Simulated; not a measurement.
# La4F4Te4, a composed functional: a self-consistent calculation at fixed positions

Program: an electronic-structure code (development build), plane waves with its own PAW datasets. The cell is a known structure type with other elements put in, at an estimated volume, with no exact symmetry. It was generated, and needn't be a real material.

## Input

Lengths are in Å, energies in eV and positions fractional. Keys for the starting density, mixing and convergence are left out.

```yaml
crystal:
  lattice:
    - [7.53449506, 0.04832959, -0.04301251]
    - [0.02573404, 3.9767926, 0.04738591]
    - [-0.05653351, 0.11696756, 9.88708826]
  atoms:
    - { symbol: La, position: [0.224055, 0.248712, 0.342228] }
    - { symbol: La, position: [0.274501, 0.758137, 0.848364] }
    - { symbol: La, position: [0.723837, 0.245394, 0.156057] }
    - { symbol: La, position: [0.781806, 0.758668, 0.65247] }
    - { symbol: F, position: [0.088526, 0.242978, 0.037542] }
    - { symbol: F, position: [0.408359, 0.752743, 0.535969] }
    - { symbol: F, position: [0.585789, 0.24778, 0.461064] }
    - { symbol: F, position: [0.910829, 0.750163, 0.965082] }
    - { symbol: Te, position: [0.090538, 0.254917, 0.651612] }
    - { symbol: Te, position: [0.401189, 0.747488, 0.151448] }
    - { symbol: Te, position: [0.598349, 0.235921, 0.854244] }
    - { symbol: Te, position: [0.915458, 0.778883, 0.348119] }
kpoints:
  mp_grid: { grid: [3, 5, 2], shift: [0.5, 0.0, 0.0] }
magnetization:
  spin_polarized: false
scf:
  occupations: { method: fermi_dirac }
  lower_state_search: "off"
hamiltonian:
  pseudopotentials: { kind: paw }
  xc: { exchange: r2scan, correlation: pbesol }
basis:
  ecutwfc: 500
```

## Result

- Free energy: -56379.2001 eV per cell, -4698.2667 eV per atom (its zero depends on the PAW datasets)
- Energy extrapolated to zero smearing: -56379.1997 eV per cell
- Valence electrons: 136
- k-points at the start of the run: 16
- Spin: not polarised

Electrons near each atom are the smooth valence density's integral over a sphere (radii in Å: La 1.40, F 0.96, Te 1.40). The spheres may overlap, only waves up to 11 Å⁻¹ are summed, and the values aren't ionic charges.

| Atom | Electrons |
|---|---|
| La 1 | 8.13 |
| La 2 | 8.10 |
| La 3 | 8.11 |
| La 4 | 8.11 |
| F 5 | 6.67 |
| F 6 | 6.66 |
| F 7 | 6.66 |
| F 8 | 6.66 |
| Te 9 | 14.39 |
| Te 10 | 14.39 |
| Te 11 | 14.36 |
| Te 12 | 14.41 |

Long-wave Fourier components of the smooth valence density, as its integral over the cell times exp(-iG·r), in electrons:

| h k l | d, Å | Re | Im |
|---|---|---|---|
| 0 0 1 | 9.884 | 0.63 | -0.91 |
| 1 0 0 | 7.534 | 1.48 | -0.78 |
| 1 0 -1 | 6.026 | -6.68 | 0.04 |
| 1 0 1 | 5.958 | -8.80 | 0.70 |
| 0 0 2 | 4.942 | -2.79 | 0.26 |
| 1 0 -2 | 4.155 | 7.77 | 1.11 |
| 1 0 2 | 4.111 | -10.0 | -0.11 |
| 0 1 0 | 3.976 | 3.90 | -0.15 |
| 2 0 0 | 3.767 | 8.16 | 0.14 |
| 0 1 1 | 3.719 | 12.4 | -0.97 |
| 0 1 -1 | 3.658 | -13.1 | 0.56 |
| 1 1 0 | 3.535 | 2.22 | 2.18 |
| 2 0 -1 | 3.534 | -23.1 | 0.05 |
| 2 0 1 | 3.506 | 19.7 | -1.03 |

This state isn't known to be the ground state.
